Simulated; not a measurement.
# O6AuNa2H6, r2SCAN: a self-consistent calculation at fixed positions

Program: an electronic-structure code (development build), plane waves with its own PAW datasets. The cell is a known structure type with other elements put in, at an estimated volume. It was generated, and needn't be a real material.

## Input

Lengths are in Å, energies in eV and positions fractional. Keys for the starting density, mixing and convergence are left out.

```yaml
crystal:
  lattice:
    - [2.97762, 5.157386, 0.0]
    - [-2.97762, 5.157386, 0.0]
    - [0.0, 0.0, 4.856315]
  atoms:
    - { symbol: O, position: [0.296, 0.727, 0.256] }
    - { symbol: O, position: [0.977, 0.296, 0.256] }
    - { symbol: O, position: [0.727, 0.977, 0.256] }
    - { symbol: O, position: [0.704, 0.273, 0.744] }
    - { symbol: O, position: [0.023, 0.704, 0.744] }
    - { symbol: O, position: [0.273, 0.023, 0.744] }
    - { symbol: Au, position: [0.0, 0.0, 0.0] }
    - { symbol: Na, position: [0.3333, 0.3334, 0.0] }
    - { symbol: Na, position: [0.6667, 0.6666, 0.0] }
    - { symbol: H, position: [0.346, 0.803, 0.404] }
    - { symbol: H, position: [0.851, 0.346, 0.404] }
    - { symbol: H, position: [0.803, 0.851, 0.404] }
    - { symbol: H, position: [0.654, 0.197, 0.596] }
    - { symbol: H, position: [0.149, 0.654, 0.596] }
    - { symbol: H, position: [0.197, 0.149, 0.596] }
kpoints:
  mp_grid: { grid: [4, 4, 4], shift: [0.0, 0.0, 0.0] }
magnetization:
  spin_polarized: false
scf:
  occupations: { method: fermi_dirac }
  lower_state_search: "off"
hamiltonian:
  pseudopotentials: { kind: paw }
  xc: r2scan
basis:
  ecutwfc: 500
```

## Result

- Free energy: -19646.5251 eV per cell, -1309.7683 eV per atom (its zero depends on the PAW datasets)
- Energy extrapolated to zero smearing: -19646.4343 eV per cell
- Valence electrons: 79
- k-points at the start of the run: 36
- Spin: not polarised

Electrons near each atom are the smooth valence density's integral over a sphere (radii in Å: O 0.95, Au 1.40, Na 1.40, H 0.66). The spheres may overlap, only waves up to 11 Å⁻¹ are summed, and the values aren't ionic charges.

| Atom | Electrons |
|---|---|
| O 1 | 5.82 |
| O 2 | 5.82 |
| O 3 | 5.82 |
| O 4 | 5.82 |
| O 5 | 5.82 |
| O 6 | 5.82 |
| Au 7 | 17.96 |
| Na 8 | 8.32 |
| Na 9 | 8.32 |
| H 10 | 1.04 |
| H 11 | 1.04 |
| H 12 | 1.04 |
| H 13 | 1.04 |
| H 14 | 1.04 |
| H 15 | 1.04 |

Long-wave Fourier components of the smooth valence density, as its integral over the cell times exp(-iG·r), in electrons:

| h k l | d, Å | Re | Im |
|---|---|---|---|
| 0 1 0 | 5.157 | 14.5 | 0.00 |
| 1 0 0 | 5.157 | 14.6 | 0.00 |
| 1 1 0 | 5.157 | 14.6 | 0.00 |
| 0 0 1 | 4.856 | 26.1 | 0.00 |
| 0 1 1 | 3.536 | 7.64 | 0.00 |
| 0 1 -1 | 3.536 | 2.91 | 0.00 |
| 1 0 1 | 3.536 | 7.65 | 0.00 |
| 1 0 -1 | 3.536 | 2.92 | 0.00 |
| 1 1 1 | 3.536 | 2.92 | 0.00 |
| 1 1 -1 | 3.536 | 7.65 | 0.00 |
| 1 -1 0 | 2.978 | 11.7 | 0.00 |
| 1 2 0 | 2.978 | 11.7 | 0.00 |
| 2 1 0 | 2.978 | 11.7 | 0.00 |
| 0 2 0 | 2.579 | -4.22 | 0.00 |

This state isn't known to be the ground state.
